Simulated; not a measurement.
# Cr2O6K2, r2SCAN: a self-consistent calculation at fixed positions

Program: an electronic-structure code (development build), plane waves with its own PAW datasets. The cell is a known structure type with other elements put in, at an estimated volume. It was generated, and needn't be a real material.

## Input

Lengths are in Å, energies in eV and positions fractional. Keys for the starting density, mixing and convergence are left out.

```yaml
crystal:
  lattice:
    - [0.0, 3.84946219, 3.84946219]
    - [3.84946219, 0.0, 3.84946219]
    - [3.84946219, 3.84946219, 0.0]
  atoms:
    - { symbol: Cr, position: [0.0, 0.0, 0.0], spin: 1.0 }
    - { symbol: Cr, position: [0.5, 0.5, 0.5], spin: 1.0 }
    - { symbol: O, position: [0.75, 0.25, 0.25] }
    - { symbol: O, position: [0.25, 0.75, 0.75] }
    - { symbol: O, position: [0.25, 0.75, 0.25] }
    - { symbol: O, position: [0.75, 0.25, 0.75] }
    - { symbol: O, position: [0.25, 0.25, 0.75] }
    - { symbol: O, position: [0.75, 0.75, 0.25] }
    - { symbol: K, position: [0.25, 0.25, 0.25] }
    - { symbol: K, position: [0.75, 0.75, 0.75] }
kpoints:
  mp_grid: { grid: [4, 4, 4], shift: [0.0, 0.0, 0.0] }
magnetization:
  spin_polarized: true
scf:
  occupations: { method: gaussian, width: 0.0711 }
hamiltonian:
  pseudopotentials: { kind: paw }
  xc: r2scan
basis:
  ecutwfc: 500
```

## Result

- Free energy: -13263.9287 eV per cell, -1326.3929 eV per atom (its zero depends on the PAW datasets)
- Energy extrapolated to zero smearing: -13263.9231 eV per cell
- Valence electrons: 82
- k-points at the start of the run: 8
- Spin: collinear
- Total spin moment of the cell: about 2.0 μB

Electrons near each atom are the smooth valence density's integral over a sphere (radii in Å: Cr 1.40, O 0.95, K 1.40). The spheres may overlap, only waves up to 11 Å⁻¹ are summed, and the values aren't ionic charges. The spin moments are the program's own, from other spheres that don't overlap.

| Atom | Electrons | Spin moment, μB |
|---|---|---|
| Cr 1 | 14.36 | 1.21 |
| Cr 2 | 14.36 | 1.21 |
| O 3 | 5.65 | -0.13 |
| O 4 | 5.65 | -0.13 |
| O 5 | 5.65 | -0.13 |
| O 6 | 5.65 | -0.13 |
| O 7 | 5.65 | -0.13 |
| O 8 | 5.65 | -0.13 |
| K 9 | 7.96 | -0.01 |
| K 10 | 7.96 | -0.01 |

Long-wave Fourier components of the smooth valence density, as its integral over the cell times exp(-iG·r), in electrons:

| h k l | d, Å | Re | Im |
|---|---|---|---|
| 0 1 1 | 3.849 | 18.7 | 0.00 |
| 1 0 1 | 3.849 | 18.7 | 0.00 |
| 1 1 0 | 3.849 | 18.7 | 0.00 |
| 1 1 2 | 2.722 | 17.8 | 0.00 |
| 1 2 1 | 2.722 | 17.8 | 0.00 |
| 1 -1 0 | 2.722 | 17.8 | 0.00 |
| 2 1 1 | 2.722 | 17.8 | 0.00 |
| 0 1 -1 | 2.722 | 17.8 | 0.00 |
| 1 0 -1 | 2.722 | 17.8 | 0.00 |
| 2 2 2 | 2.223 | -13.2 | 0.00 |
| 0 0 2 | 2.223 | -13.2 | 0.00 |
| 0 2 0 | 2.223 | -13.2 | 0.00 |
| 2 0 0 | 2.223 | -13.2 | 0.00 |
| 0 2 2 | 1.925 | 34.9 | 0.00 |

This state isn't known to be the ground state.
